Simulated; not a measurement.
# Ni2F4, PBE0: a self-consistent calculation at fixed positions

Program: an electronic-structure code (development build), plane waves with its own PAW datasets. The cell matches entry 2100985 of the Crystallography Open Database, at 1.021 times its volume per atom.

## Input

Lengths are in Å, energies in eV and positions fractional. Keys for the starting density, mixing and convergence are left out.

```yaml
crystal:
  lattice:
    - [4.68174824, 0.0, 0.0]
    - [0.0, 4.68174824, 0.0]
    - [0.0, 0.0, 3.10485383]
  atoms:
    - { symbol: Ni, position: [0.0, 0.0, 0.0], spin: 2.0 }
    - { symbol: Ni, position: [0.5, 0.5, 0.5], spin: -2.0 }
    - { symbol: F, position: [0.30356, 0.30356, 0.0] }
    - { symbol: F, position: [0.19644, 0.80356, 0.5] }
    - { symbol: F, position: [0.69644, 0.69644, 0.0] }
    - { symbol: F, position: [0.80356, 0.19644, 0.5] }
kpoints:
  mp_grid: { grid: [4, 4, 6], shift: [0, 0, 0] }
magnetization:
  spin_polarized: true
scf:
  occupations: { method: fermi_dirac }
hamiltonian:
  pseudopotentials: { kind: paw }
  xc: pbe0
basis:
  ecutwfc: 420
```

## Result

- Free energy: -14911.9616 eV per cell, -2485.3269 eV per atom (its zero depends on the PAW datasets)
- Energy extrapolated to zero smearing: -14911.9616 eV per cell
- Valence electrons: 64
- k-points at the start of the run: 28
- Spin: collinear
- Total spin moment of the cell: about 0.0 μB

Electrons near each atom are the smooth valence density's integral over a sphere (radii in Å: Ni 1.38, F 0.96). The spheres may overlap, only waves up to 11 Å⁻¹ are summed, and the values aren't ionic charges. The spin moments are the program's own, from other spheres that don't overlap.

| Atom | Electrons | Spin moment, μB |
|---|---|---|
| Ni 1 | 17.46 | 1.76 |
| Ni 2 | 17.46 | -1.76 |
| F 3 | 6.78 | -0.03 |
| F 4 | 6.78 | 0.03 |
| F 5 | 6.78 | -0.03 |
| F 6 | 6.78 | 0.03 |

Long-wave Fourier components of the smooth valence density, as its integral over the cell times exp(-iG·r), in electrons:

| h k l | d, Å | Re | Im |
|---|---|---|---|
| 1 1 0 | 3.311 | 30.3 | 0.00 |
| 1 -1 0 | 3.311 | 30.3 | 0.00 |
| 0 1 1 | 2.587 | 18.3 | 0.00 |
| 0 1 -1 | 2.587 | 18.3 | 0.00 |
| 1 0 1 | 2.587 | 18.3 | 0.00 |
| 1 0 -1 | 2.587 | 18.3 | 0.00 |
| 0 2 0 | 2.341 | 9.00 | 0.00 |
| 2 0 0 | 2.341 | 9.00 | 0.00 |
| 1 1 1 | 2.265 | -16.1 | 0.00 |
| 1 1 -1 | 2.265 | -16.1 | 0.00 |
| 1 -1 1 | 2.265 | 16.1 | 0.00 |
| 1 -1 -1 | 2.265 | 16.1 | 0.00 |
| 1 2 0 | 2.094 | 9.91 | 0.00 |
| 1 -2 0 | 2.094 | -9.91 | 0.00 |

This state isn't known to be the ground state.
